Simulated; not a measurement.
# LiF2, PBE: a self-consistent calculation at fixed positions

Program: an electronic-structure code (development build), plane waves with its own PAW datasets. The cell is a crystal's, with a point defect. It was generated, and needn't be a real material.

## Input

Lengths are in Å, energies in eV and positions fractional. Keys for the starting density, mixing and convergence are left out.

```yaml
crystal:
  lattice:
    - [-1.980531, 4.12868, 2.196972]
    - [2.019287, 0.105086, 2.025556]
    - [2.08509, 2.096978, 0.039283]
  atoms:
    - { symbol: Li, position: [0.989516, 0.998144, 0.056854] }
    - { symbol: F, position: [0.272219, 0.738136, 0.508002] }
    - { symbol: F, position: [0.761888, 0.233792, 0.510466] }
kpoints:
  mp_grid: { grid: [4, 7, 7], shift: [0.5, 0.0, 0.0] }
magnetization:
  spin_polarized: false
scf:
  occupations: { method: fermi_dirac }
  lower_state_search: "off"
hamiltonian:
  pseudopotentials: { kind: paw }
  xc: pbe
basis:
  ecutwfc: 420
```

## Result

- Free energy: -1820.6076 eV per cell, -606.8692 eV per atom (its zero depends on the PAW datasets)
- Energy extrapolated to zero smearing: -1820.5131 eV per cell
- Valence electrons: 17
- k-points at the start of the run: 98
- Spin: not polarised

Electrons near each atom are the smooth valence density's integral over a sphere (radii in Å: Li 1.40, F 0.96). The spheres may overlap, only waves up to 11 Å⁻¹ are summed, and the values aren't ionic charges.

| Atom | Electrons |
|---|---|
| Li 1 | 3.37 |
| F 2 | 6.46 |
| F 3 | 6.52 |

Long-wave Fourier components of the smooth valence density, as its integral over the cell times exp(-iG·r), in electrons:

| h k l | d, Å | Re | Im |
|---|---|---|---|
| 1 0 0 | 4.794 | 1.81 | 0.23 |
| 0 1 1 | 2.489 | 1.50 | -0.56 |
| 1 0 1 | 2.464 | 1.82 | -0.56 |
| 1 1 1 | 2.427 | -7.74 | 0.25 |
| 0 1 0 | 2.402 | 1.78 | 0.00 |
| 2 0 0 | 2.397 | -7.41 | 2.20 |
| 0 0 1 | 2.366 | -7.65 | -0.05 |
| 1 -1 0 | 2.267 | -7.11 | 1.82 |
| 2 0 1 | 2.050 | 9.24 | -2.50 |
| 1 1 0 | 2.046 | 9.54 | -0.03 |
| 1 -1 -1 | 2.041 | 9.32 | -0.49 |
| 2 1 1 | 1.942 | 1.91 | -0.43 |
| 1 0 -1 | 1.892 | 1.56 | 0.57 |
| 2 -1 0 | 1.817 | 1.70 | 0.07 |

This state isn't known to be the ground state.
